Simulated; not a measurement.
# Hf2Sn2Se8, a composed functional: a self-consistent calculation at fixed positions

Program: an electronic-structure code (development build), plane waves with its own PAW datasets. The cell is a known structure type with other elements put in, at an estimated volume. It was generated, and needn't be a real material.

## Input

Lengths are in Å, energies in eV and positions fractional. Keys for the starting density, mixing and convergence are left out.

```yaml
crystal:
  lattice:
    - [3.805556, 0.0, 0.0]
    - [1.902778, -7.62781, 0.0]
    - [0.0, 0.0, -10.493414]
  atoms:
    - { symbol: Hf, position: [0.65202, 0.69596, 0.7718] }
    - { symbol: Hf, position: [0.34798, 0.30404, 0.2718] }
    - { symbol: Sn, position: [0.22772, 0.54456, 0.46122] }
    - { symbol: Sn, position: [0.77228, 0.45544, 0.96122] }
    - { symbol: Se, position: [0.01673, 0.96654, 0.74311] }
    - { symbol: Se, position: [0.98327, 0.03346, 0.24311] }
    - { symbol: Se, position: [0.10126, 0.79748, 0.96034] }
    - { symbol: Se, position: [0.89874, 0.20252, 0.46034] }
    - { symbol: Se, position: [0.27773, 0.44454, 0.69586] }
    - { symbol: Se, position: [0.72227, 0.55546, 0.19586] }
    - { symbol: Se, position: [0.38127, 0.23746, 0.99983] }
    - { symbol: Se, position: [0.61873, 0.76254, 0.49983] }
kpoints:
  mp_grid: { grid: [5, 3, 2], shift: [0.0, 0.5, 0.5] }
magnetization:
  spin_polarized: false
scf:
  occupations: { method: fermi_dirac }
  lower_state_search: "off"
hamiltonian:
  pseudopotentials: { kind: paw }
  xc: { exchange: r2scan, correlation: pbe }
basis:
  ecutwfc: 500
```

## Result

- Free energy: -87369.2657 eV per cell, -7280.7721 eV per atom (its zero depends on the PAW datasets)
- Energy extrapolated to zero smearing: -87369.2624 eV per cell
- Valence electrons: 208
- k-points at the start of the run: 8
- Spin: not polarised

Electrons near each atom are the smooth valence density's integral over a sphere (radii in Å: Hf 1.40, Sn 1.40, Se 1.40). The spheres may overlap, only waves up to 11 Å⁻¹ are summed, and the values aren't ionic charges.

| Atom | Electrons |
|---|---|
| Hf 1 | 23.79 |
| Hf 2 | 23.79 |
| Sn 3 | 12.39 |
| Sn 4 | 12.39 |
| Se 5 | 14.90 |
| Se 6 | 14.90 |
| Se 7 | 14.94 |
| Se 8 | 14.94 |
| Se 9 | 15.16 |
| Se 10 | 15.16 |
| Se 11 | 15.16 |
| Se 12 | 15.16 |

Long-wave Fourier components of the smooth valence density, as its integral over the cell times exp(-iG·r), in electrons:

| h k l | d, Å | Re | Im |
|---|---|---|---|
| 0 1 0 | 7.628 | -28.0 | 0.00 |
| 0 1 1 | 6.170 | -45.0 | 0.43 |
| 0 1 -1 | 6.170 | 45.0 | 0.43 |
| 0 0 2 | 5.247 | -20.1 | 16.1 |
| 0 1 2 | 4.323 | -1.64 | 3.78 |
| 0 1 -2 | 4.323 | -1.64 | -3.78 |
| 0 2 0 | 3.814 | -17.7 | 0.00 |
| 1 0 0 | 3.692 | 1.45 | 0.00 |
| 1 1 0 | 3.692 | 1.45 | 0.00 |
| 0 2 1 | 3.584 | -6.08 | 9.80 |
| 0 2 -1 | 3.584 | 6.08 | 9.80 |
| 1 0 1 | 3.483 | -6.86 | -0.03 |
| 1 0 -1 | 3.483 | 6.86 | -0.03 |
| 1 1 1 | 3.483 | 6.86 | 0.03 |

This state isn't known to be the ground state.
